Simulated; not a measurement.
# B8Os6Sc2, revPBE: a self-consistent calculation at fixed positions

Program: an electronic-structure code (development build), plane waves with its own PAW datasets. The cell is a slab in vacuum. It was generated, and needn't be a real material.

## Input

Lengths are in Å, energies in eV and positions fractional. Keys for the starting density, mixing and convergence are left out.

```yaml
crystal:
  lattice:
    - [9.925765, 0.0, 0.0]
    - [-0.110878, -6.110564, 0.0]
    - [0.0, 0.0, 11.580431]
  atoms:
    - { symbol: B, position: [0.762172, 0.741433, 0.11399] }
    - { symbol: B, position: [0.216802, 0.341244, 0.059259] }
    - { symbol: Os, position: [0.361697, 0.745492, 0.249446] }
    - { symbol: Os, position: [0.885908, 0.52459, 0.155359] }
    - { symbol: Os, position: [0.606362, 0.522903, 0.145311] }
    - { symbol: Os, position: [0.100803, 0.596084, 0.005882] }
    - { symbol: B, position: [0.745581, 0.309505, 0.037662] }
    - { symbol: B, position: [0.244615, 0.824672, 0.109282] }
    - { symbol: Sc, position: [0.974396, 0.038444, 0.087163] }
    - { symbol: Sc, position: [0.492203, 0.056633, 0.066316] }
    - { symbol: B, position: [0.896209, 0.679569, 0.003156] }
    - { symbol: B, position: [0.367086, 0.410248, 0.186109] }
    - { symbol: B, position: [0.085842, 0.385621, 0.137122] }
    - { symbol: B, position: [0.624352, 0.685306, 0.012119] }
    - { symbol: Os, position: [0.740274, 0.099787, 0.204116] }
    - { symbol: Os, position: [0.249246, 0.162707, 0.20392] }
kpoints:
  mp_grid: { grid: [2, 3, 1], shift: [0.5, 0.0, 0.0] }
magnetization:
  spin_polarized: false
scf:
  occupations: { method: fermi_dirac, width: 0.0271 }
  lower_state_search: "off"
hamiltonian:
  pseudopotentials: { kind: paw }
  xc: revpbe
basis:
  ecutwfc: 420
```

## Result

- Free energy: -73875.0780 eV per cell, -4617.1924 eV per atom (its zero depends on the PAW datasets)
- Energy extrapolated to zero smearing: -73875.0669 eV per cell
- Valence electrons: 142
- k-points at the start of the run: 3
- Spin: not polarised

Electrons near each atom are the smooth valence density's integral over a sphere (radii in Å: B 1.15, Os 1.40, Sc 1.40). The spheres may overlap, only waves up to 11 Å⁻¹ are summed, and the values aren't ionic charges.

| Atom | Electrons |
|---|---|
| B 1 | 3.45 |
| B 2 | 3.21 |
| Os 3 | 14.68 |
| Os 4 | 15.21 |
| Os 5 | 15.09 |
| Os 6 | 15.05 |
| B 7 | 2.47 |
| B 8 | 2.67 |
| Sc 9 | 9.43 |
| Sc 10 | 9.28 |
| B 11 | 2.97 |
| B 12 | 2.99 |
| B 13 | 3.33 |
| B 14 | 3.00 |
| Os 15 | 14.54 |
| Os 16 | 15.10 |

Long-wave Fourier components of the smooth valence density, as its integral over the cell times exp(-iG·r), in electrons:

| h k l | d, Å | Re | Im |
|---|---|---|---|
| 0 0 1 | 11.580 | 78.9 | -90.3 |
| 1 0 0 | 9.924 | 2.58 | 0.23 |
| 1 0 1 | 7.536 | 12.7 | 13.3 |
| 1 0 -1 | 7.536 | 10.4 | -3.20 |
| 0 1 0 | 6.111 | -10.5 | 2.35 |
| 0 0 2 | 5.790 | -13.5 | -69.0 |
| 0 1 1 | 5.404 | -16.0 | 2.69 |
| 0 1 -1 | 5.404 | -7.09 | 1.65 |
| 1 -1 0 | 5.246 | -13.0 | -3.15 |
| 1 1 0 | 5.162 | -4.84 | -6.09 |
| 1 0 2 | 5.001 | 30.8 | 0.20 |
| 1 0 -2 | 5.001 | 4.49 | 3.83 |
| 2 0 0 | 4.962 | -9.91 | 1.83 |
| 1 -1 1 | 4.779 | -7.06 | -5.34 |

This state isn't known to be the ground state.
